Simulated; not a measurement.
# Hg4Nd2, r2SCAN: a self-consistent calculation at fixed positions

Program: an electronic-structure code (development build), plane waves with its own PAW datasets. The cell is a known structure type with other elements put in, at an estimated volume. It was generated, and needn't be a real material.

## Input

Lengths are in Å, energies in eV and positions fractional. Keys for the starting density, mixing and convergence are left out.

```yaml
crystal:
  lattice:
    - [2.43229368, 4.21285582, 0.0]
    - [7.29687904, -4.21285582, 0.0]
    - [0.0, 0.0, 3.81843851]
  atoms:
    - { symbol: Hg, position: [0.0, 0.3333, 0.5] }
    - { symbol: Hg, position: [0.5, 0.8333, 0.5] }
    - { symbol: Hg, position: [0.49995, 0.16665, 0.5] }
    - { symbol: Hg, position: [0.99995, 0.66665, 0.5] }
    - { symbol: Nd, position: [0.0, 0.0, 0.0], spin: 3.0 }
    - { symbol: Nd, position: [0.5, 0.5, 0.0], spin: -3.0 }
kpoints:
  mp_grid: { grid: [4, 2, 5], shift: [0.5, 0.0, 0.5] }
magnetization:
  spin_polarized: true
scf:
  occupations: { method: gaussian, width: 0.0104 }
hamiltonian:
  pseudopotentials: { kind: paw }
  xc: r2scan
basis:
  ecutwfc: 500
```

## Result

- Free energy: -70005.4068 eV per cell, -11667.5678 eV per atom (its zero depends on the PAW datasets)
- Energy extrapolated to zero smearing: -70005.4065 eV per cell
- Valence electrons: 108
- k-points at the start of the run: 20 (the crystal's symmetry wasn't imposed)
- Spin: collinear
- Total spin moment of the cell: about 0.1 μB

Electrons near each atom are the smooth valence density's integral over a sphere (radii in Å: Hg 1.40, Nd 1.40). The spheres may overlap, only waves up to 11 Å⁻¹ are summed, and the values aren't ionic charges. The spin moments are the program's own, from other spheres that don't overlap.

| Atom | Electrons | Spin moment, μB |
|---|---|---|
| Hg 1 | 18.73 | 0.00 |
| Hg 2 | 18.73 | 0.01 |
| Hg 3 | 18.73 | 0.01 |
| Hg 4 | 18.73 | 0.00 |
| Nd 5 | 11.51 | 3.57 |
| Nd 6 | 11.51 | -3.56 |

Long-wave Fourier components of the smooth valence density, as its integral over the cell times exp(-iG·r), in electrons:

| h k l | d, Å | Re | Im |
|---|---|---|---|
| 1 -1 0 | 4.213 | -12.9 | 0.00 |
| 1 1 0 | 4.213 | -12.9 | -0.01 |
| 0 2 0 | 4.213 | -12.9 | -0.01 |
| 0 0 1 | 3.818 | -42.4 | 0.00 |
| 1 -1 1 | 2.829 | 36.0 | 0.00 |
| 1 -1 -1 | 2.829 | 36.0 | 0.00 |
| 1 1 1 | 2.829 | 36.0 | 0.01 |
| 1 1 -1 | 2.829 | 36.0 | 0.01 |
| 0 2 1 | 2.829 | 36.0 | 0.01 |
| 0 2 -1 | 2.829 | 36.0 | 0.01 |
| 2 0 0 | 2.432 | 50.1 | 0.01 |
| 1 -3 0 | 2.432 | 50.1 | -0.01 |
| 1 3 0 | 2.432 | 50.1 | 0.03 |
| 2 -2 0 | 2.106 | -9.30 | 0.00 |

This state isn't known to be the ground state. An open f shell has many self-consistent states, and a run often ends in a higher one.
